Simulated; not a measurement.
# Li4S4H4, PBE: a self-consistent calculation at fixed positions

Program: an electronic-structure code (development build), plane waves with its own PAW datasets. The cell is a slab in vacuum. It was generated, and needn't be a real material.

## Input

Lengths are in Å, energies in eV and positions fractional. Keys for the starting density, mixing and convergence are left out.

```yaml
crystal:
  lattice:
    - [3.789256, 0.0, 0.0]
    - [0.014851, 6.121586, 0.0]
    - [0.0, 0.0, 22.77678894]
  atoms:
    - { symbol: Li, position: [0.460302, 0.547953, 0.45872223] }
    - { symbol: Li, position: [0.446897, 0.518935, 0.62395383] }
    - { symbol: Li, position: [0.547629, 0.994042, 0.45818799] }
    - { symbol: Li, position: [0.430968, 0.025397, 0.62681307] }
    - { symbol: S, position: [0.971903, 0.258148, 0.45326166] }
    - { symbol: S, position: [0.920047, 0.276615, 0.61887936] }
    - { symbol: S, position: [0.487085, 0.770436, 0.37783463] }
    - { symbol: S, position: [0.396485, 0.772649, 0.53866493] }
    - { symbol: H, position: [0.161929, 0.776092, 0.37318693] }
    - { symbol: H, position: [0.099897, 0.743229, 0.5360306] }
    - { symbol: H, position: [0.934123, 0.259921, 0.39762745] }
    - { symbol: H, position: [0.965139, 0.283258, 0.56128705] }
kpoints:
  mp_grid: { grid: [5, 3, 1], shift: [0.5, 0.5, 0.0] }
magnetization:
  spin_polarized: false
scf:
  occupations: { method: fermi_dirac }
  lower_state_search: "off"
hamiltonian:
  pseudopotentials: { kind: paw }
  xc: pbe
efield:
  axis: 3
  dipole_correction: true
basis:
  ecutwfc: 420
```

## Result

- Free energy: -4496.2935 eV per cell, -374.6911 eV per atom (its zero depends on the PAW datasets)
- Energy extrapolated to zero smearing: -4496.2457 eV per cell
- Valence electrons: 40
- k-points at the start of the run: 8
- Spin: not polarised

Electrons near each atom are the smooth valence density's integral over a sphere (radii in Å: Li 1.40, S 1.32, H 0.66). The spheres may overlap, only waves up to 11 Å⁻¹ are summed, and the values aren't ionic charges.

| Atom | Electrons |
|---|---|
| Li 1 | 2.97 |
| Li 2 | 2.75 |
| Li 3 | 3.07 |
| Li 4 | 2.67 |
| S 5 | 5.61 |
| S 6 | 5.59 |
| S 7 | 5.59 |
| S 8 | 5.77 |
| H 9 | 0.87 |
| H 10 | 1.00 |
| H 11 | 0.81 |
| H 12 | 0.76 |

Long-wave Fourier components of the smooth valence density, as the integral over the cell of the density times exp(-iG·r), in electrons:

| h k l | d, Å | Re | Im |
|---|---|---|---|
| 0 0 1 | 22.777 | -33.3 | 1.45 |
| 0 0 2 | 11.388 | 17.1 | -1.40 |
| 0 0 3 | 7.592 | -0.66 | -0.45 |
| 0 1 0 | 6.122 | 0.22 | 0.71 |
| 0 1 1 | 5.912 | 4.49 | -1.59 |
| 0 1 -1 | 5.912 | -4.90 | 0.29 |
| 0 0 4 | 5.694 | -8.46 | 3.25 |
| 0 1 2 | 5.392 | -5.15 | 1.90 |
| 0 1 -2 | 5.392 | 5.55 | -0.65 |
| 0 1 3 | 4.766 | 0.69 | -1.69 |
| 0 1 -3 | 4.766 | -1.18 | -0.07 |
| 0 0 5 | 4.555 | 8.28 | -5.58 |
| 0 1 4 | 4.169 | 6.23 | 1.27 |
| 0 1 -4 | 4.169 | -5.56 | 1.53 |

This state isn't known to be the ground state.
